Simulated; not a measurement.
# Cd2Cl2O6H2Pd2Li4, PBE: a self-consistent calculation at fixed positions

Program: an electronic-structure code (development build), plane waves with its own PAW datasets. The cell is a stack of two films. It was generated, and needn't be a real material.

## Input

Lengths are in Å, energies in eV and positions fractional. Keys for the starting density, mixing and convergence are left out.

```yaml
crystal:
  lattice:
    - [3.703597, -0.13883, -0.101645]
    - [1.031167, -3.119244, -0.071365]
    - [-0.552113, 0.302403, 19.778877]
  atoms:
    - { symbol: Cd, position: [0.609826, 0.119019, 0.045319] }
    - { symbol: Cd, position: [0.949127, 0.454879, 0.300413] }
    - { symbol: Cl, position: [0.60753, 0.118625, 0.218087] }
    - { symbol: Cl, position: [0.994886, 0.438831, 0.484211] }
    - { symbol: O, position: [0.300162, 0.753515, 0.097042] }
    - { symbol: O, position: [0.254916, 0.793283, 0.358314] }
    - { symbol: H, position: [0.278983, 0.802699, 0.042299] }
    - { symbol: H, position: [0.287456, 0.803014, 0.301976] }
    - { symbol: Pd, position: [0.338544, 0.893744, 0.620243] }
    - { symbol: Pd, position: [0.881999, 0.385964, 0.842398] }
    - { symbol: Li, position: [0.831798, 0.383002, 0.732464] }
    - { symbol: Li, position: [0.339712, 0.890857, 0.954062] }
    - { symbol: Li, position: [0.302533, 0.91675, 0.737876] }
    - { symbol: Li, position: [0.831484, 0.415056, 0.96454] }
    - { symbol: O, position: [0.347164, 0.360626, 0.557907] }
    - { symbol: O, position: [0.820523, 0.9094, 0.78263] }
    - { symbol: O, position: [0.347902, 0.376733, 0.683582] }
    - { symbol: O, position: [0.844511, 0.89347, 0.915555] }
kpoints:
  mp_grid: { grid: [5, 6, 1], shift: [0.5, 0.0, 0.0] }
magnetization:
  spin_polarized: false
scf:
  occupations: { method: fermi_dirac }
  lower_state_search: "off"
hamiltonian:
  pseudopotentials: { kind: paw }
  xc: pbe
basis:
  ecutwfc: 420
```

## Result

- Free energy: -36862.3258 eV per cell, -2047.9070 eV per atom (its zero depends on the PAW datasets)
- Energy extrapolated to zero smearing: -36862.3108 eV per cell
- Valence electrons: 140
- k-points at the start of the run: 16
- Spin: not polarised

Electrons near each atom are the smooth valence density's integral over a sphere (radii in Å: Cd 1.40, Cl 1.28, O 0.95, H 0.66, Pd 1.40, Li 1.40). The spheres may overlap, only waves up to 11 Å⁻¹ are summed, and the values aren't ionic charges.

| Atom | Electrons |
|---|---|
| Cd 1 | 18.99 |
| Cd 2 | 18.81 |
| Cl 3 | 6.23 |
| Cl 4 | 6.10 |
| O 5 | 5.66 |
| O 6 | 5.61 |
| H 7 | 0.90 |
| H 8 | 0.81 |
| Pd 9 | 17.45 |
| Pd 10 | 17.48 |
| Li 11 | 4.06 |
| Li 12 | 3.61 |
| Li 13 | 3.78 |
| Li 14 | 3.95 |
| O 15 | 5.51 |
| O 16 | 5.69 |
| O 17 | 5.67 |
| O 18 | 5.63 |

Long-wave Fourier components of the smooth valence density, as its integral over the cell times exp(-iG·r), in electrons:

| h k l | d, Å | Re | Im |
|---|---|---|---|
| 0 0 1 | 19.751 | 9.41 | 9.85 |
| 0 0 2 | 9.875 | -6.57 | -0.42 |
| 0 0 3 | 6.584 | 21.2 | 9.85 |
| 0 0 4 | 4.938 | -5.03 | -38.8 |
| 0 0 5 | 3.950 | -7.25 | -22.5 |
| 1 0 0 | 3.470 | 3.66 | 4.40 |
| 1 0 -1 | 3.443 | -6.23 | 31.5 |
| 1 0 1 | 3.393 | -3.22 | 25.8 |
| 1 0 -2 | 3.319 | 5.51 | -43.0 |
| 0 0 6 | 3.292 | 4.72 | 3.83 |
| 1 0 2 | 3.231 | -43.2 | 33.6 |
| 1 0 -3 | 3.126 | -16.7 | -23.6 |
| 0 1 0 | 3.078 | -0.11 | -8.78 |
| 0 1 -1 | 3.054 | 12.9 | -14.4 |

This state isn't known to be the ground state.
